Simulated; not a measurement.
# YS, HSE06: a self-consistent calculation at fixed positions

Program: an electronic-structure code (development build), plane waves with its own PAW datasets. The cell matches entry 1539528 of the Crystallography Open Database, at 0.983 times its volume per atom.

## Input

Lengths are in Å, energies in eV and positions fractional. Keys for the starting density, mixing and convergence are left out.

```yaml
crystal:
  lattice:
    - [0.0, 2.727984, 2.727984]
    - [2.727984, 0.0, 2.727984]
    - [2.727984, 2.727984, 0.0]
  atoms:
    - { symbol: "Y", position: [0.5, 0.5, 0.5] }
    - { symbol: S, position: [0.0, 0.0, 0.0] }
kpoints:
  mp_grid: { grid: [3, 3, 3], shift: [0, 0, 0] }
magnetization:
  spin_polarized: false
scf:
  occupations: { method: fermi_dirac }
hamiltonian:
  pseudopotentials: { kind: paw }
  xc: hse06
basis:
  ecutwfc: 420
```

## Result

The hybrid ran on the mesh above. Its free energy and density were then corrected to a 6×6×6 mesh, by adding the change that a PBE run showed between the two meshes.

- Free energy: -4757.9857 eV per cell, -2378.9929 eV per atom (its zero depends on the PAW datasets)
- Valence electrons: 17
- k-points at the start of the run: 4
- Spin: not polarised

Electrons near each atom are the smooth valence density's integral over a sphere (radii in Å: Y 1.40, S 1.32). The spheres may overlap, only waves up to 11 Å⁻¹ are summed, and the values aren't ionic charges.

| Atom | Electrons |
|---|---|
| Y 1 | 8.97 |
| S 2 | 5.58 |

Long-wave Fourier components of the smooth valence density, as its integral over the cell times exp(-iG·r), in electrons:

| h k l | d, Å | Re | Im |
|---|---|---|---|
| 0 0 1 | 3.150 | -2.65 | 0.00 |
| 0 1 0 | 3.150 | -2.65 | 0.00 |
| 1 0 0 | 3.150 | -2.65 | 0.00 |
| 1 1 1 | 3.150 | -2.65 | 0.00 |
| 0 1 1 | 2.728 | 6.86 | 0.00 |
| 1 0 1 | 2.728 | 6.86 | 0.00 |
| 1 1 0 | 2.728 | 6.86 | 0.00 |
| 0 1 -1 | 1.929 | 3.27 | 0.00 |
| 1 0 -1 | 1.929 | 3.27 | 0.00 |
| 1 1 2 | 1.929 | 3.27 | 0.00 |
| 1 2 1 | 1.929 | 3.27 | 0.00 |
| 1 -1 0 | 1.929 | 3.27 | 0.00 |
| 2 1 1 | 1.929 | 3.27 | 0.00 |
| 0 1 2 | 1.645 | -1.61 | 0.00 |

This state isn't known to be the ground state.
